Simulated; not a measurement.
# N2Bi2, r2SCAN: a self-consistent calculation at fixed positions

Program: an electronic-structure code (development build), plane waves with its own PAW datasets. The cell is a known structure type with other elements put in, at an estimated volume. It was generated, and needn't be a real material.

## Input

Lengths are in Å, energies in eV and positions fractional. Keys for the starting density, mixing and convergence are left out.

```yaml
crystal:
  lattice:
    - [3.937382, 0.0, 0.0]
    - [-1.968691, 3.409875, 0.0]
    - [0.0, 0.0, 5.446359]
  atoms:
    - { symbol: "N", position: [0.0, 0.0, 0.0] }
    - { symbol: "N", position: [0.0, 0.0, 0.5] }
    - { symbol: Bi, position: [0.33333, 0.66667, 0.25] }
    - { symbol: Bi, position: [0.66666, 0.33333, 0.75] }
kpoints:
  mp_grid: { grid: [5, 5, 4], shift: [0.0, 0.0, 0.5] }
magnetization:
  spin_polarized: false
scf:
  occupations: { method: fermi_dirac }
  lower_state_search: "off"
hamiltonian:
  pseudopotentials: { kind: paw }
  xc: r2scan
basis:
  ecutwfc: 500
```

## Result

- Free energy: -25586.5282 eV per cell, -6396.6321 eV per atom (its zero depends on the PAW datasets)
- Energy extrapolated to zero smearing: -25586.4965 eV per cell
- Valence electrons: 40
- k-points at the start of the run: 10
- Spin: not polarised

Electrons near each atom are the smooth valence density's integral over a sphere (radii in Å: N 1.02, Bi 1.40). The spheres may overlap, only waves up to 11 Å⁻¹ are summed, and the values aren't ionic charges.

| Atom | Electrons |
|---|---|
| N 1 | 4.53 |
| N 2 | 4.53 |
| Bi 3 | 12.61 |
| Bi 4 | 12.61 |

Long-wave Fourier components of the smooth valence density, as its integral over the cell times exp(-iG·r), in electrons:

| h k l | d, Å | Re | Im |
|---|---|---|---|
| 1 0 0 | 3.410 | -1.29 | 0.00 |
| 1 -1 0 | 3.410 | -1.29 | 0.00 |
| 0 1 0 | 3.410 | -1.29 | 0.00 |
| 0 1 1 | 2.890 | 13.1 | 0.00 |
| 0 1 -1 | 2.890 | -13.1 | 0.00 |
| 1 0 1 | 2.890 | -13.1 | 0.00 |
| 1 0 -1 | 2.890 | 13.1 | 0.00 |
| 1 -1 1 | 2.890 | 13.1 | 0.00 |
| 1 -1 -1 | 2.890 | -13.1 | 0.00 |
| 0 0 2 | 2.723 | -7.85 | 0.00 |
| 0 1 2 | 2.128 | 9.33 | 0.00 |
| 0 1 -2 | 2.128 | 9.33 | 0.00 |
| 1 0 2 | 2.128 | 9.33 | 0.00 |
| 1 0 -2 | 2.128 | 9.33 | 0.00 |

This state isn't known to be the ground state.
